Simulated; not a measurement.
# Si2S2Hf2, r2SCAN: a self-consistent calculation at fixed positions

Program: an electronic-structure code (development build), plane waves with its own PAW datasets. The cell is strained, with displaced atoms. It was generated, and needn't be a real material.

## Input

Lengths are in Å, energies in eV and positions fractional. Keys for the starting density, mixing and convergence are left out.

```yaml
crystal:
  lattice:
    - [3.563665, -0.006032, -0.010772]
    - [-0.006032, 3.567101, 0.004078]
    - [-0.024482, 0.009269, 8.104324]
  atoms:
    - { symbol: Si, position: [0.951362, 0.958744, 0.991183] }
    - { symbol: Si, position: [0.445124, 0.417882, 0.04206] }
    - { symbol: S, position: [0.108936, 0.559605, 0.584948] }
    - { symbol: S, position: [0.587513, 0.049759, 0.410462] }
    - { symbol: Hf, position: [0.997124, 0.389107, 0.235094] }
    - { symbol: Hf, position: [0.563889, 0.960689, 0.724726] }
kpoints:
  mp_grid: { grid: [5, 5, 3], shift: [0.5, 0.5, 0.0] }
magnetization:
  spin_polarized: false
scf:
  occupations: { method: fermi_dirac, width: 0.0953 }
  lower_state_search: "off"
hamiltonian:
  pseudopotentials: { kind: paw }
  xc: r2scan
basis:
  ecutwfc: 500
```

## Result

- Free energy: -34559.0159 eV per cell, -5759.8360 eV per atom (its zero depends on the PAW datasets)
- Energy extrapolated to zero smearing: -34558.9975 eV per cell
- Valence electrons: 72
- k-points at the start of the run: 38
- Spin: not polarised

Electrons near each atom are the smooth valence density's integral over a sphere (radii in Å: Si 1.40, S 1.32, Hf 1.40). The spheres may overlap, only waves up to 11 Å⁻¹ are summed, and the values aren't ionic charges.

| Atom | Electrons |
|---|---|
| Si 1 | 3.75 |
| Si 2 | 3.96 |
| S 3 | 5.47 |
| S 4 | 5.53 |
| Hf 5 | 24.41 |
| Hf 6 | 23.98 |

Long-wave Fourier components of the smooth valence density, as the integral over the cell of the density times exp(-iG·r), in electrons:

| h k l | d, Å | Re | Im |
|---|---|---|---|
| 0 0 1 | 8.104 | -4.06 | -1.08 |
| 0 0 2 | 4.052 | -32.2 | -10.9 |
| 0 1 0 | 3.567 | 4.08 | -7.93 |
| 1 0 0 | 3.564 | 1.36 | 7.45 |
| 1 0 -1 | 3.269 | 9.69 | 31.1 |
| 0 1 1 | 3.268 | -21.5 | 26.6 |
| 0 1 -1 | 3.262 | 13.5 | -31.3 |
| 1 0 1 | 3.255 | -0.35 | -32.6 |
| 0 0 3 | 2.701 | 4.31 | 0.67 |
| 1 0 -2 | 2.684 | -1.13 | -5.32 |
| 0 1 2 | 2.680 | -2.18 | 7.88 |
| 0 1 -2 | 2.674 | -2.94 | 4.80 |
| 1 0 2 | 2.668 | -2.10 | -7.44 |
| 1 -1 0 | 2.525 | -26.5 | 19.9 |

This state isn't known to be the ground state.
